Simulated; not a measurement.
# U2B6Re2, PBE: a self-consistent calculation at fixed positions

Program: an electronic-structure code (development build), plane waves with its own PAW datasets. The cell matches entry 1510951 of the Crystallography Open Database, at 1.014 times its volume per atom.

## Input

Lengths are in Å, energies in eV and positions fractional. Keys for the starting density, mixing and convergence are left out.

```yaml
crystal:
  lattice:
    - [5.10639656, 0.0, 0.0]
    - [-2.55319828, 4.42227203, 0.0]
    - [0.0, 0.0, 5.11845179]
  atoms:
    - { symbol: U, position: [0.3333, 0.6667, 0.25] }
    - { symbol: U, position: [0.6666, 0.3333, 0.75] }
    - { symbol: B, position: [0.774, 0.548, 0.25] }
    - { symbol: B, position: [0.226, 0.774, 0.75] }
    - { symbol: B, position: [0.452, 0.226, 0.25] }
    - { symbol: B, position: [0.226, 0.452, 0.75] }
    - { symbol: B, position: [0.774, 0.226, 0.25] }
    - { symbol: B, position: [0.548, 0.774, 0.75] }
    - { symbol: Re, position: [0.0, 0.0, 0.0] }
    - { symbol: Re, position: [0.0, 0.0, 0.5] }
kpoints:
  mp_grid: { grid: [4, 4, 4], shift: [0.0, 0.0, 0.0] }
magnetization:
  spin_polarized: true
scf:
  occupations: { method: cold, width: 0.2141 }
hamiltonian:
  pseudopotentials: { kind: paw }
  xc: pbe
basis:
  ecutwfc: 420
```

## Result

- Free energy: -50857.9199 eV per cell, -5085.7920 eV per atom (its zero depends on the PAW datasets)
- Energy extrapolated to zero smearing: -50857.9011 eV per cell
- Valence electrons: 76
- k-points at the start of the run: 21
- Spin: collinear, with every site's spin moment under 0.01 μB

Electrons near each atom are the smooth valence density's integral over a sphere (radii in Å: U 1.40, B 1.15, Re 1.40). The spheres may overlap, only waves up to 11 Å⁻¹ are summed, and the values aren't ionic charges.

| Atom | Electrons |
|---|---|
| U 1 | 11.01 |
| U 2 | 11.01 |
| B 3 | 3.41 |
| B 4 | 3.41 |
| B 5 | 3.41 |
| B 6 | 3.41 |
| B 7 | 3.41 |
| B 8 | 3.41 |
| Re 9 | 13.94 |
| Re 10 | 13.94 |

Long-wave Fourier components of the smooth valence density, as the integral over the cell of the density times exp(-iG·r), in electrons:

| h k l | d, Å | Re | Im |
|---|---|---|---|
| 0 1 0 | 4.422 | 10.7 | 0.00 |
| 1 0 0 | 4.422 | 10.7 | 0.00 |
| 1 -1 0 | 4.422 | 10.7 | 0.00 |
| 0 1 1 | 3.346 | 5.55 | 0.00 |
| 0 1 -1 | 3.346 | -5.55 | 0.00 |
| 1 0 1 | 3.346 | -5.55 | 0.00 |
| 1 0 -1 | 3.346 | 5.55 | 0.00 |
| 1 -1 1 | 3.346 | 5.55 | 0.00 |
| 1 -1 -1 | 3.346 | -5.55 | 0.00 |
| 0 0 2 | 2.559 | -0.83 | 0.00 |
| 1 1 0 | 2.553 | 21.4 | 0.00 |
| 1 -2 0 | 2.553 | 21.4 | 0.00 |
| 2 -1 0 | 2.553 | 21.4 | 0.00 |
| 0 1 2 | 2.215 | 14.6 | 0.00 |

This state isn't known to be the ground state. An open f shell has many self-consistent states, and a run often ends in a higher one.
